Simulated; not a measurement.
# O12Sr4Ge4, PBE: a self-consistent calculation at fixed positions

Program: an electronic-structure code (development build), plane waves with its own PAW datasets. The cell is a slab in vacuum. It was generated, and needn't be a real material.

## Input

Lengths are in Å, energies in eV and positions fractional. Keys for the starting density, mixing and convergence are left out.

```yaml
crystal:
  lattice:
    - [4.300354, 0.0, 0.0]
    - [-0.113185, 3.987731, 0.0]
    - [0.0, 0.0, 24.752271]
  atoms:
    - { symbol: O, position: [0.511947, 0.464338, 0.120964] }
    - { symbol: O, position: [0.540995, 0.454221, 0.284876] }
    - { symbol: O, position: [0.578394, 0.415655, 0.447758] }
    - { symbol: O, position: [0.595839, 0.408741, 0.610141] }
    - { symbol: O, position: [0.029503, 0.489144, 0.040809] }
    - { symbol: O, position: [0.033982, 0.457094, 0.203099] }
    - { symbol: O, position: [0.072383, 0.42998, 0.367437] }
    - { symbol: O, position: [0.08617, 0.409937, 0.525023] }
    - { symbol: O, position: [0.496689, 0.983704, 0.041781] }
    - { symbol: O, position: [0.522171, 0.970079, 0.202991] }
    - { symbol: O, position: [0.555728, 0.934452, 0.365075] }
    - { symbol: O, position: [0.59123, 0.911297, 0.526691] }
    - { symbol: Sr, position: [0.03031, 0.962561, 0.119385] }
    - { symbol: Sr, position: [0.026956, 0.948251, 0.283137] }
    - { symbol: Sr, position: [0.066101, 0.925461, 0.445857] }
    - { symbol: Sr, position: [0.096808, 0.898779, 0.611108] }
    - { symbol: Ge, position: [0.502497, 0.492019, 0.040645] }
    - { symbol: Ge, position: [0.526389, 0.465031, 0.202511] }
    - { symbol: Ge, position: [0.567195, 0.431664, 0.365057] }
    - { symbol: Ge, position: [0.570393, 0.408612, 0.526842] }
kpoints:
  mp_grid: { grid: [4, 5, 1], shift: [0.0, 0.5, 0.0] }
magnetization:
  spin_polarized: false
scf:
  occupations: { method: fermi_dirac }
  lower_state_search: "off"
hamiltonian:
  pseudopotentials: { kind: paw }
  xc: pbe
basis:
  ecutwfc: 420
```

## Result

- Free energy: -38173.3531 eV per cell, -1908.6677 eV per atom (its zero depends on the PAW datasets)
- Energy extrapolated to zero smearing: -38173.2962 eV per cell
- Valence electrons: 168
- k-points at the start of the run: 11
- Spin: not polarised

Electrons near each atom are the smooth valence density's integral over a sphere (radii in Å: O 0.95, Sr 1.40, Ge 1.40). The spheres may overlap, only waves up to 11 Å⁻¹ are summed, and the values aren't ionic charges.

| Atom | Electrons |
|---|---|
| O 1 | 5.64 |
| O 2 | 5.64 |
| O 3 | 5.64 |
| O 4 | 5.52 |
| O 5 | 5.51 |
| O 6 | 5.58 |
| O 7 | 5.58 |
| O 8 | 5.58 |
| O 9 | 5.57 |
| O 10 | 5.64 |
| O 11 | 5.64 |
| O 12 | 5.64 |
| Sr 13 | 7.97 |
| Sr 14 | 7.97 |
| Sr 15 | 7.98 |
| Sr 16 | 7.92 |
| Ge 17 | 13.01 |
| Ge 18 | 13.15 |
| Ge 19 | 13.18 |
| Ge 20 | 13.25 |

Long-wave Fourier components of the smooth valence density, as its integral over the cell times exp(-iG·r), in electrons:

| h k l | d, Å | Re | Im |
|---|---|---|---|
| 0 0 1 | 24.752 | -29.0 | -67.8 |
| 0 0 2 | 12.376 | 24.0 | -24.3 |
| 0 0 3 | 8.251 | -4.24 | -3.01 |
| 0 0 4 | 6.188 | 2.57 | -22.1 |
| 0 0 5 | 4.950 | 16.5 | -2.36 |
| 1 0 0 | 4.299 | -38.0 | 8.18 |
| 1 0 1 | 4.235 | 4.83 | 9.36 |
| 1 0 -1 | 4.235 | -1.72 | -25.5 |
| 0 0 6 | 4.125 | 7.78 | -37.5 |
| 1 0 2 | 4.061 | -11.4 | 5.93 |
| 1 0 -2 | 4.061 | -4.93 | -2.81 |
| 0 1 0 | 3.988 | -36.7 | -12.0 |
| 0 1 1 | 3.937 | -3.54 | 24.0 |
| 0 1 -1 | 3.937 | 6.28 | -9.67 |

This state isn't known to be the ground state.
